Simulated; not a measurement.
# PrB6, a composed functional: a self-consistent calculation at fixed positions

Program: an electronic-structure code (development build), plane waves with its own PAW datasets. The cell matches entry 5910067 of the Crystallography Open Database, at 1.021 times its volume per atom.

## Input

Lengths are in Å, energies in eV and positions fractional. Keys for the starting density, mixing and convergence are left out.

```yaml
crystal:
  lattice:
    - [4.149126, 0.0, 0.0]
    - [0.0, 4.149126, 0.0]
    - [0.0, 0.0, 4.149126]
  atoms:
    - { symbol: Pr, position: [0.0, 0.0, 0.0] }
    - { symbol: B, position: [0.5, 0.5, 0.207] }
    - { symbol: B, position: [0.5, 0.5, 0.793] }
    - { symbol: B, position: [0.207, 0.5, 0.5] }
    - { symbol: B, position: [0.793, 0.5, 0.5] }
    - { symbol: B, position: [0.5, 0.207, 0.5] }
    - { symbol: B, position: [0.5, 0.793, 0.5] }
kpoints:
  mp_grid: { grid: [4, 4, 4], shift: [0.5, 0.5, 0.5] }
magnetization:
  spin_polarized: false
scf:
  occupations: { method: cold, width: 0.1446 }
hamiltonian:
  pseudopotentials: { kind: paw }
  xc: { exchange: r2scan, correlation: pbe }
basis:
  ecutwfc: 500
```

## Result

- Free energy: -7890.2916 eV per cell, -1127.1845 eV per atom (its zero depends on the PAW datasets)
- Energy extrapolated to zero smearing: -7890.2844 eV per cell
- Valence electrons: 31
- k-points at the start of the run: 32 (the crystal's symmetry wasn't imposed)
- Spin: not polarised

Electrons near each atom are the smooth valence density's integral over a sphere (radii in Å: Pr 1.40, B 1.15). The spheres may overlap, only waves up to 11 Å⁻¹ are summed, and the values aren't ionic charges.

| Atom | Electrons |
|---|---|
| Pr 1 | 10.34 |
| B 2 | 3.67 |
| B 3 | 3.67 |
| B 4 | 3.67 |
| B 5 | 3.67 |
| B 6 | 3.67 |
| B 7 | 3.67 |

Long-wave Fourier components of the smooth valence density, as its integral over the cell times exp(-iG·r), in electrons:

| h k l | d, Å | Re | Im |
|---|---|---|---|
| 0 0 1 | 4.149 | 0.89 | 0.00 |
| 0 1 0 | 4.149 | 0.90 | 0.00 |
| 1 0 0 | 4.149 | 0.92 | 0.00 |
| 0 1 1 | 2.934 | 6.65 | 0.00 |
| 0 1 -1 | 2.934 | 6.65 | 0.00 |
| 1 0 1 | 2.934 | 6.66 | 0.00 |
| 1 0 -1 | 2.934 | 6.66 | 0.00 |
| 1 1 0 | 2.934 | 6.69 | 0.00 |
| 1 -1 0 | 2.934 | 6.69 | 0.00 |
| 1 1 1 | 2.396 | 5.37 | 0.00 |
| 1 1 -1 | 2.396 | 5.37 | 0.00 |
| 1 -1 1 | 2.396 | 5.37 | 0.00 |
| 1 -1 -1 | 2.396 | 5.37 | 0.00 |
| 0 0 2 | 2.075 | 4.15 | 0.00 |

This state isn't known to be the ground state.
